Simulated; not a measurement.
# F6TiRb2, r2SCAN: a self-consistent calculation at fixed positions

Program: an electronic-structure code (development build), plane waves with its own PAW datasets. The cell is a known structure type with other elements put in, then strained and with its atoms displaced. It was generated, and needn't be a real material.

## Input

Lengths are in Å, energies in eV and positions fractional. Keys for the starting density, mixing and convergence are left out.

```yaml
crystal:
  lattice:
    - [5.982646, -0.034897, 0.087189]
    - [-3.021545, 5.109772, -0.026609]
    - [0.071033, 0.015979, 4.836275]
  atoms:
    - { symbol: F, position: [0.154024, 0.844804, 0.248199] }
    - { symbol: F, position: [0.148246, 0.303407, 0.259211] }
    - { symbol: F, position: [0.686038, 0.842808, 0.237814] }
    - { symbol: F, position: [0.860662, 0.151278, 0.741495] }
    - { symbol: F, position: [0.324421, 0.153123, 0.759728] }
    - { symbol: F, position: [0.841692, 0.684612, 0.751704] }
    - { symbol: Ti, position: [4.8e-05, 0.010379, 0.993384] }
    - { symbol: Rb, position: [0.345883, 0.678634, 0.695922] }
    - { symbol: Rb, position: [0.666489, 0.332605, 0.306856] }
kpoints:
  mp_grid: { grid: [4, 4, 4], shift: [0.0, 0.5, 0.0] }
magnetization:
  spin_polarized: false
scf:
  occupations: { method: fermi_dirac, width: 0.0328 }
  lower_state_search: "off"
hamiltonian:
  pseudopotentials: { kind: paw }
  xc: r2scan
basis:
  ecutwfc: 500
```

## Result

- Free energy: -13932.2327 eV per cell, -1548.0259 eV per atom (its zero depends on the PAW datasets)
- Energy extrapolated to zero smearing: -13932.2327 eV per cell
- Valence electrons: 72
- k-points at the start of the run: 32
- Spin: not polarised

Electrons near each atom are the smooth valence density's integral over a sphere (radii in Å: F 0.96, Ti 1.40, Rb 1.40). The spheres may overlap, only waves up to 11 Å⁻¹ are summed, and the values aren't ionic charges.

| Atom | Electrons |
|---|---|
| F 1 | 6.69 |
| F 2 | 6.70 |
| F 3 | 6.70 |
| F 4 | 6.71 |
| F 5 | 6.70 |
| F 6 | 6.69 |
| Ti 7 | 11.24 |
| Rb 8 | 7.46 |
| Rb 9 | 7.46 |

Long-wave Fourier components of the smooth valence density, as its integral over the cell times exp(-iG·r), in electrons:

| h k l | d, Å | Re | Im |
|---|---|---|---|
| 1 -1 0 | 5.184 | 12.8 | 0.43 |
| 1 0 0 | 5.130 | 12.2 | 0.29 |
| 0 1 0 | 5.092 | 13.3 | -0.32 |
| 0 0 1 | 4.835 | 5.10 | 0.39 |
| 1 -1 1 | 3.575 | 10.3 | 0.46 |
| 1 0 1 | 3.570 | 8.53 | -0.27 |
| 0 1 1 | 3.518 | 9.89 | 0.69 |
| 1 -1 -1 | 3.498 | 9.12 | -0.59 |
| 0 1 -1 | 3.494 | 9.46 | -0.11 |
| 1 0 -1 | 3.469 | 9.35 | 0.23 |
| 2 -1 0 | 2.990 | 5.04 | 2.33 |
| 1 -2 0 | 2.967 | 4.91 | 1.73 |
| 1 1 0 | 2.937 | 4.53 | -1.93 |
| 2 -2 0 | 2.592 | -13.9 | 2.29 |

This state isn't known to be the ground state.
